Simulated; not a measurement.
# S4Na2Cr2, r2SCAN +U with spin-orbit coupling: a self-consistent calculation at fixed positions

Program: an electronic-structure code (development build), plane waves with its own PAW datasets. The cell is a known structure type with other elements put in, at an estimated volume. It was generated, and needn't be a real material. It carries a charge of +2 e.

## Input

Lengths are in Å, energies in eV and positions fractional. Keys for the starting density, mixing and convergence are left out.

```yaml
crystal:
  lattice:
    - [0.0, 0.0, 5.104754]
    - [6.715294, 0.0, 0.0]
    - [3.357647, 5.613345, -2.552377]
  atoms:
    - { symbol: S, position: [0.0, 0.244, 0.0] }
    - { symbol: S, position: [0.0, 0.756, 0.0] }
    - { symbol: Na, position: [0.329, 0.671, 0.658] }
    - { symbol: Na, position: [0.671, 0.329, 0.342] }
    - { symbol: Cr, position: [0.242, 0.0, 0.0], spin: 3, spin_axis: [0.10282, 0.29148, 0.95103] }
    - { symbol: Cr, position: [0.758, 0.0, 0.0], spin: 3, spin_axis: [0.10282, 0.29148, 0.95103] }
    - { symbol: S, position: [0.651, 0.849, 0.302] }
    - { symbol: S, position: [0.349, 0.151, 0.698] }
kpoints:
  mp_grid: { grid: [4, 3, 3], shift: [0.5, 0.0, 0.0] }
magnetization:
  noncollinear: true
  spin_orbit: true
scf:
  occupations: { method: fermi_dirac }
hamiltonian:
  pseudopotentials: { kind: paw_fr }
  xc: r2scan
  hubbard:
    projectors: all-electron-ortho-atomic
    sites: [{ species: Cr, l: d, u_eff: 6.6 }]
total_charge: 2
basis:
  ecutwfc: 500
```

## Result

- Free energy: -13366.7822 eV per cell, -1670.8478 eV per atom (its zero depends on the PAW datasets)
- Energy extrapolated to zero smearing: -13366.7246 eV per cell
- Valence electrons: 68
- k-points at the start of the run: 18
- Spin: spinor wavefunctions
- Total spin moment of the cell: about (0.4, 1.2, 3.8) μB

Electrons near each atom are the smooth valence density's integral over a sphere (radii in Å: S 1.32, Na 1.40, Cr 1.40). The spheres may overlap, only waves up to 11 Å⁻¹ are summed, and the values aren't ionic charges. The spin moments are the program's own, under a smooth weight round each atom that overlaps its neighbours', so an atom can show some of a neighbour's spin and they needn't add up to the total.

| Atom | Electrons | Spin moment (x, y, z), μB |
|---|---|---|
| S 1 | 5.51 | -0.04, -0.10, -0.33 |
| S 2 | 5.51 | -0.04, -0.10, -0.33 |
| Na 3 | 8.03 | 0.00, 0.00, 0.00 |
| Na 4 | 8.03 | 0.00, 0.00, 0.00 |
| Cr 5 | 14.37 | 0.30, 0.85, 2.77 |
| Cr 6 | 14.37 | 0.30, 0.85, 2.77 |
| S 7 | 5.41 | -0.03, -0.09, -0.28 |
| S 8 | 5.41 | -0.03, -0.09, -0.28 |

Eigenvalues of the Hubbard occupation matrices (spin and orbital together):

- Cr 5 3d: 0.08 0.09 0.14 0.17 0.19 0.80 0.80 0.81 0.89 0.89
- Cr 6 3d: 0.08 0.09 0.14 0.17 0.19 0.80 0.80 0.81 0.89 0.89

Long-wave Fourier components of the smooth valence density, as the integral over the cell of the density times exp(-iG·r), in electrons:

| h k l | d, Å | Re | Im |
|---|---|---|---|
| 0 1 0 | 5.763 | 23.0 | 0.00 |
| 0 1 1 | 5.763 | 23.0 | 0.00 |
| 0 0 1 | 5.613 | 22.0 | 0.00 |
| 1 0 0 | 4.647 | -2.56 | 0.00 |
| 1 0 -1 | 4.647 | -2.56 | 0.00 |
| 1 1 0 | 4.064 | 8.34 | 0.00 |
| 1 -1 -1 | 4.064 | 8.34 | 0.00 |
| 0 2 1 | 3.358 | 33.8 | 0.00 |
| 1 1 -1 | 3.292 | -4.33 | 0.00 |
| 1 -1 0 | 3.292 | -4.33 | 0.00 |
| 1 1 1 | 3.292 | -4.33 | 0.00 |
| 1 -1 -2 | 3.292 | -4.33 | 0.00 |
| 0 1 -1 | 3.269 | 28.0 | 0.00 |
| 0 1 2 | 3.269 | 28.0 | 0.00 |

This state isn't known to be the ground state.
